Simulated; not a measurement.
# Nd2Fe4S6, PBE: a self-consistent calculation at fixed positions

Program: an electronic-structure code (development build), plane waves with its own PAW datasets. The cell is a known structure type with other elements put in, then strained and with its atoms displaced. It was generated, and needn't be a real material.

## Input

Lengths are in Å, energies in eV and positions fractional. Keys for the starting density, mixing and convergence are left out.

```yaml
crystal:
  lattice:
    - [4.341912, 5.65695, -0.027568]
    - [4.350243, -5.663472, 0.015715]
    - [0.007133, 0.020394, -5.106663]
  atoms:
    - { symbol: Nd, position: [0.701538, 0.308627, 0.724118] }
    - { symbol: Nd, position: [0.317754, 0.67092, 0.267196] }
    - { symbol: Fe, position: [0.840017, 0.846292, 0.003075] }
    - { symbol: Fe, position: [0.161956, 0.151576, 0.507556] }
    - { symbol: Fe, position: [0.172856, 0.134819, 0.019141] }
    - { symbol: Fe, position: [0.863664, 0.844194, 0.528218] }
    - { symbol: S, position: [0.582939, 0.800565, 0.739957] }
    - { symbol: S, position: [0.419913, 0.172879, 0.236265] }
    - { symbol: S, position: [0.830644, 0.580591, 0.270566] }
    - { symbol: S, position: [0.158638, 0.410131, 0.746623] }
    - { symbol: S, position: [0.131104, 0.893328, 0.71953] }
    - { symbol: S, position: [0.886172, 0.112259, 0.259102] }
kpoints:
  mp_grid: { grid: [3, 3, 4], shift: [0.0, 0.5, 0.5] }
magnetization:
  spin_polarized: false
scf:
  occupations: { method: fermi_dirac }
  lower_state_search: "off"
hamiltonian:
  pseudopotentials: { kind: paw }
  xc: pbe
basis:
  ecutwfc: 420
```

## Result

- Free energy: -38001.8112 eV per cell, -3166.8176 eV per atom (its zero depends on the PAW datasets)
- Energy extrapolated to zero smearing: -38000.9783 eV per cell
- Valence electrons: 128
- k-points at the start of the run: 18
- Spin: not polarised

Electrons near each atom are the smooth valence density's integral over a sphere (radii in Å: Nd 1.40, Fe 1.40, S 1.32). The spheres may overlap, only waves up to 11 Å⁻¹ are summed, and the values aren't ionic charges.

| Atom | Electrons |
|---|---|
| Nd 1 | 11.35 |
| Nd 2 | 11.35 |
| Fe 3 | 15.95 |
| Fe 4 | 16.30 |
| Fe 5 | 16.18 |
| Fe 6 | 16.31 |
| S 7 | 5.40 |
| S 8 | 5.51 |
| S 9 | 5.35 |
| S 10 | 5.35 |
| S 11 | 5.71 |
| S 12 | 5.48 |

Long-wave Fourier components of the smooth valence density, as its integral over the cell times exp(-iG·r), in electrons:

| h k l | d, Å | Re | Im |
|---|---|---|---|
| 0 1 0 | 6.899 | 28.5 | 0.63 |
| 1 0 0 | 6.889 | 27.9 | -1.65 |
| 1 -1 0 | 5.660 | 44.1 | -3.78 |
| 0 0 1 | 5.106 | -4.37 | 1.13 |
| 1 1 0 | 4.346 | -6.06 | -1.07 |
| 1 0 1 | 4.116 | -13.1 | 2.11 |
| 0 1 -1 | 4.110 | -3.28 | -0.59 |
| 0 1 1 | 4.099 | 7.56 | 1.49 |
| 1 0 -1 | 4.089 | 8.08 | -1.76 |
| 1 -1 1 | 3.806 | 5.69 | 0.38 |
| 1 -1 -1 | 3.777 | -2.91 | 0.28 |
| 1 -2 0 | 3.463 | 44.5 | -7.95 |
| 2 -1 0 | 3.459 | 35.8 | -5.63 |
| 0 2 0 | 3.450 | -24.3 | -2.79 |

This state isn't known to be the ground state.
